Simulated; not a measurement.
# Ru2K2O8Pt, PBE: a self-consistent calculation at fixed positions

Program: an electronic-structure code (development build), plane waves with its own PAW datasets. The cell is a crystal's, with a point defect. It was generated, and needn't be a real material.

## Input

Lengths are in Å, energies in eV and positions fractional. Keys for the starting density, mixing and convergence are left out.

```yaml
crystal:
  lattice:
    - [0.063996, 5.749792, 0.027336]
    - [5.719624, 0.063996, -0.016154]
    - [2.910517, 2.875237, -6.494579]
  atoms:
    - { symbol: Ru, position: [0.993906, 0.002205, 0.001981] }
    - { symbol: Ru, position: [0.749315, 0.249604, 0.500229] }
    - { symbol: K, position: [0.486782, 0.5023, 0.005167] }
    - { symbol: K, position: [0.247042, 0.747858, 0.49915] }
    - { symbol: O, position: [0.205346, 0.32376, 0.840748] }
    - { symbol: O, position: [0.057777, 0.200374, 0.357898] }
    - { symbol: O, position: [0.959938, 0.82375, 0.852806] }
    - { symbol: O, position: [0.577684, 0.450561, 0.346101] }
    - { symbol: O, position: [0.565326, 0.927925, 0.641189] }
    - { symbol: O, position: [0.68335, 0.042331, 0.146239] }
    - { symbol: O, position: [0.791732, 0.407218, 0.646341] }
    - { symbol: O, position: [0.178952, 0.813544, 0.150773] }
    - { symbol: Pt, position: [0.695042, 0.031931, 0.853] }
kpoints:
  mp_grid: { grid: [4, 4, 3], shift: [0.0, 0.0, 0.0] }
magnetization:
  spin_polarized: false
scf:
  occupations: { method: fermi_dirac }
  lower_state_search: "off"
hamiltonian:
  pseudopotentials: { kind: paw }
  xc: pbe
total_charge: -1
basis:
  ecutwfc: 420
```

## Result

- Free energy: -31877.5081 eV per cell, -2452.1160 eV per atom (its zero depends on the PAW datasets)
- Energy extrapolated to zero smearing: -31877.3233 eV per cell
- Valence electrons: 117
- k-points at the start of the run: 26
- Spin: not polarised

Electrons near each atom are the smooth valence density's integral over a sphere (radii in Å: Ru 1.40, K 1.40, O 0.95, Pt 1.40). The spheres may overlap, only waves up to 11 Å⁻¹ are summed, and the values aren't ionic charges.

| Atom | Electrons |
|---|---|
| Ru 1 | 16.28 |
| Ru 2 | 16.55 |
| K 3 | 7.91 |
| K 4 | 7.87 |
| O 5 | 5.53 |
| O 6 | 5.61 |
| O 7 | 5.72 |
| O 8 | 5.57 |
| O 9 | 5.62 |
| O 10 | 5.67 |
| O 11 | 5.72 |
| O 12 | 5.57 |
| Pt 13 | 17.53 |

Long-wave Fourier components of the smooth valence density, as its integral over the cell times exp(-iG·r), in electrons:

| h k l | d, Å | Re | Im |
|---|---|---|---|
| 0 0 1 | 6.500 | 9.05 | 12.2 |
| 1 0 0 | 5.276 | 4.61 | 24.1 |
| 0 1 1 | 5.246 | 21.8 | 19.9 |
| 1 0 1 | 5.239 | -4.54 | -5.60 |
| 0 1 0 | 5.223 | 24.7 | -12.8 |
| 1 1 1 | 4.100 | -13.0 | 6.42 |
| 1 -1 0 | 4.010 | -6.76 | 13.2 |
| 1 0 -1 | 3.477 | 18.5 | -3.04 |
| 1 1 0 | 3.472 | 32.3 | 13.0 |
| 1 1 2 | 3.464 | 20.9 | -4.85 |
| 0 1 2 | 3.463 | 11.9 | -0.75 |
| 1 0 2 | 3.444 | 3.27 | 6.69 |
| 0 1 -1 | 3.444 | 16.8 | 2.28 |
| 1 -1 -1 | 3.429 | 37.1 | 11.5 |

This state isn't known to be the ground state.
